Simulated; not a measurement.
# Cs2PtCl6, PBE: a self-consistent calculation at fixed positions

Program: an electronic-structure code (development build), plane waves with its own PAW datasets. The cell is strained, with displaced atoms. It was generated, and needn't be a real material.

## Input

Lengths are in Å, energies in eV and positions fractional. Keys for the starting density, mixing and convergence are left out.

```yaml
crystal:
  lattice:
    - [-0.004922, 5.213082, 5.232532]
    - [5.223639, 0.00115, 5.22646]
    - [5.223598, 5.20697, 0.00119]
  atoms:
    - { symbol: Cs, position: [0.230837, 0.269199, 0.270672] }
    - { symbol: Cs, position: [0.749933, 0.719458, 0.762106] }
    - { symbol: Pt, position: [0.949613, 0.003783, 0.029599] }
    - { symbol: Cl, position: [0.77976, 0.223496, 0.266111] }
    - { symbol: Cl, position: [0.28259, 0.732092, 0.227361] }
    - { symbol: Cl, position: [0.301515, 0.751104, 0.737794] }
    - { symbol: Cl, position: [0.716868, 0.227841, 0.792273] }
    - { symbol: Cl, position: [0.236758, 0.251623, 0.787944] }
    - { symbol: Cl, position: [0.779475, 0.757027, 0.226808] }
kpoints:
  mp_grid: { grid: [3, 3, 3], shift: [0.0, 0.0, 0.5] }
magnetization:
  spin_polarized: false
scf:
  occupations: { method: fermi_dirac }
  lower_state_search: "off"
hamiltonian:
  pseudopotentials: { kind: paw }
  xc: pbe
basis:
  ecutwfc: 420
```

## Result

- Free energy: -30350.4413 eV per cell, -3372.2713 eV per atom (its zero depends on the PAW datasets)
- Energy extrapolated to zero smearing: -30350.4175 eV per cell
- Valence electrons: 78
- k-points at the start of the run: 14
- Spin: not polarised

Electrons near each atom are the smooth valence density's integral over a sphere (radii in Å: Cs 1.40, Pt 1.40, Cl 1.28). The spheres may overlap, only waves up to 11 Å⁻¹ are summed, and the values aren't ionic charges.

| Atom | Electrons |
|---|---|
| Cs 1 | 6.69 |
| Cs 2 | 6.69 |
| Pt 3 | 16.68 |
| Cl 4 | 6.13 |
| Cl 5 | 6.07 |
| Cl 6 | 6.07 |
| Cl 7 | 6.12 |
| Cl 8 | 6.08 |
| Cl 9 | 6.29 |

Long-wave Fourier components of the smooth valence density, as the integral over the cell of the density times exp(-iG·r), in electrons:

| h k l | d, Å | Re | Im |
|---|---|---|---|
| 1 0 0 | 6.036 | 13.9 | 4.72 |
| 1 1 1 | 6.028 | 17.2 | 1.43 |
| 0 1 0 | 6.027 | 14.9 | -0.28 |
| 0 0 1 | 6.026 | 18.5 | -2.96 |
| 1 1 0 | 5.229 | 13.0 | 3.46 |
| 0 1 1 | 5.226 | 13.5 | -3.20 |
| 1 0 1 | 5.209 | 13.4 | -0.90 |
| 1 0 -1 | 3.698 | 10.4 | 10.1 |
| 1 2 1 | 3.695 | 11.7 | 5.26 |
| 2 1 1 | 3.693 | 10.3 | 2.88 |
| 1 -1 0 | 3.691 | 11.7 | 8.29 |
| 0 1 -1 | 3.688 | 12.0 | 2.18 |
| 1 1 2 | 3.688 | 11.8 | -1.63 |
| 2 1 0 | 3.154 | 2.68 | 6.98 |

This state isn't known to be the ground state.
